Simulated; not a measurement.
# Ca2IP, r2SCAN: a self-consistent calculation at fixed positions

Program: an electronic-structure code (development build), plane waves with its own PAW datasets. The cell is strained, with displaced atoms. It was generated, and needn't be a real material.

## Input

Lengths are in Å, energies in eV and positions fractional. Keys for the starting density, mixing and convergence are left out.

```yaml
crystal:
  lattice:
    - [4.306226, -0.014488, -0.029283]
    - [-2.16566, 3.743301, -0.015766]
    - [-2.207551, 1.192339, 7.484494]
  atoms:
    - { symbol: Ca, position: [0.194031, 0.73996, 0.648497] }
    - { symbol: Ca, position: [0.696362, 0.250734, 0.327742] }
    - { symbol: I, position: [0.001534, 0.978746, 0.012407] }
    - { symbol: P, position: [0.552533, 0.624008, 0.459565] }
kpoints:
  mp_grid: { grid: [5, 5, 3], shift: [0.0, 0.0, 0.0] }
magnetization:
  spin_polarized: false
scf:
  occupations: { method: methfessel_paxton, width: 0.0371 }
  lower_state_search: "off"
hamiltonian:
  pseudopotentials: { kind: paw }
  xc: r2scan
basis:
  ecutwfc: 500
```

## Result

- Free energy: -11935.5634 eV per cell, -2983.8908 eV per atom (its zero depends on the PAW datasets)
- Energy extrapolated to zero smearing: -11935.5634 eV per cell
- Valence electrons: 42
- k-points at the start of the run: 38
- Spin: not polarised

Electrons near each atom are the smooth valence density's integral over a sphere (radii in Å: Ca 1.40, I 1.40, P 1.39). The spheres may overlap, only waves up to 11 Å⁻¹ are summed, and the values aren't ionic charges.

| Atom | Electrons |
|---|---|
| Ca 1 | 8.46 |
| Ca 2 | 8.64 |
| I 3 | 15.13 |
| P 4 | 4.77 |

Long-wave Fourier components of the smooth valence density, as the integral over the cell of the density times exp(-iG·r), in electrons:

| h k l | d, Å | Re | Im |
|---|---|---|---|
| 0 0 1 | 7.479 | 1.79 | -3.08 |
| 0 0 2 | 3.739 | 8.87 | -1.31 |
| 0 1 0 | 3.695 | 9.34 | 3.57 |
| 1 -1 -1 | 3.693 | 16.1 | 0.37 |
| 1 0 0 | 3.658 | 9.23 | 0.93 |
| 1 0 -1 | 3.552 | 3.40 | -3.59 |
| 1 -1 0 | 3.546 | 1.78 | -4.47 |
| 0 1 1 | 3.527 | 3.36 | -1.78 |
| 0 1 -1 | 3.133 | 21.3 | -0.11 |
| 1 -1 -2 | 3.118 | 17.1 | 0.82 |
| 1 0 1 | 3.072 | 21.1 | 2.75 |
| 1 0 -2 | 2.892 | 18.2 | 4.55 |
| 1 -1 1 | 2.869 | 13.3 | -1.06 |
| 0 1 2 | 2.848 | 17.8 | 2.00 |

This state isn't known to be the ground state.
